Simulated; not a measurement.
# Ca8In4, r2SCAN: a self-consistent calculation at fixed positions

Program: an electronic-structure code (development build), plane waves with its own PAW datasets. The cell is strained, with displaced atoms. It was generated, and needn't be a real material.

## Input

Lengths are in Å, energies in eV and positions fractional. Keys for the starting density, mixing and convergence are left out.

```yaml
crystal:
  lattice:
    - [6.999259, -0.122177, -0.138452]
    - [-0.090206, 5.452312, -0.282302]
    - [-0.190122, -0.52505, 9.823996]
  atoms:
    - { symbol: Ca, position: [0.037946, 0.23946, 0.700725] }
    - { symbol: Ca, position: [0.470236, 0.706438, 0.187082] }
    - { symbol: Ca, position: [0.516542, 0.251234, 0.799829] }
    - { symbol: Ca, position: [0.972897, 0.749186, 0.295731] }
    - { symbol: In, position: [0.25146, 0.234133, 0.390679] }
    - { symbol: In, position: [0.275937, 0.750189, 0.901339] }
    - { symbol: In, position: [0.718143, 0.235639, 0.110748] }
    - { symbol: In, position: [0.780008, 0.752104, 0.609004] }
    - { symbol: Ca, position: [0.187641, 0.236215, 0.076507] }
    - { symbol: Ca, position: [0.332606, 0.76094, 0.566358] }
    - { symbol: Ca, position: [0.689051, 0.246829, 0.42379] }
    - { symbol: Ca, position: [0.837092, 0.756908, 0.92981] }
kpoints:
  mp_grid: { grid: [3, 4, 2], shift: [0.0, 0.5, 0.0] }
magnetization:
  spin_polarized: false
scf:
  occupations: { method: fermi_dirac, width: 0.0851 }
  lower_state_search: "off"
hamiltonian:
  pseudopotentials: { kind: paw }
  xc: r2scan
basis:
  ecutwfc: 500
```

## Result

- Free energy: -37025.6088 eV per cell, -3085.4674 eV per atom (its zero depends on the PAW datasets)
- Energy extrapolated to zero smearing: -37025.5195 eV per cell
- Valence electrons: 132
- k-points at the start of the run: 12
- Spin: not polarised

Electrons near each atom are the smooth valence density's integral over a sphere (radii in Å: Ca 1.40, In 1.40). The spheres may overlap, only waves up to 11 Å⁻¹ are summed, and the values aren't ionic charges.

| Atom | Electrons |
|---|---|
| Ca 1 | 8.37 |
| Ca 2 | 8.40 |
| Ca 3 | 8.37 |
| Ca 4 | 8.36 |
| In 5 | 11.52 |
| In 6 | 11.54 |
| In 7 | 11.52 |
| In 8 | 11.51 |
| Ca 9 | 8.43 |
| Ca 10 | 8.40 |
| Ca 11 | 8.41 |
| Ca 12 | 8.41 |

Long-wave Fourier components of the smooth valence density, as its integral over the cell times exp(-iG·r), in electrons:

| h k l | d, Å | Re | Im |
|---|---|---|---|
| 0 0 1 | 9.777 | 1.29 | -1.41 |
| 1 0 0 | 6.992 | -2.04 | -1.67 |
| 1 0 -1 | 5.803 | -2.18 | -2.61 |
| 1 0 1 | 5.578 | -1.70 | 0.22 |
| 0 1 0 | 5.427 | 2.26 | -0.17 |
| 0 1 -1 | 4.974 | 10.0 | -0.11 |
| 0 0 2 | 4.889 | 4.04 | -1.41 |
| 0 1 1 | 4.545 | -11.2 | 2.15 |
| 1 -1 0 | 4.366 | 3.24 | -3.27 |
| 1 1 0 | 4.212 | 1.49 | 2.48 |
| 1 0 -2 | 4.088 | -15.7 | -1.19 |
| 1 -1 1 | 4.077 | -8.85 | 1.50 |
| 1 1 -1 | 4.029 | 8.53 | 4.17 |
| 1 0 2 | 3.930 | 12.7 | -0.77 |

This state isn't known to be the ground state.
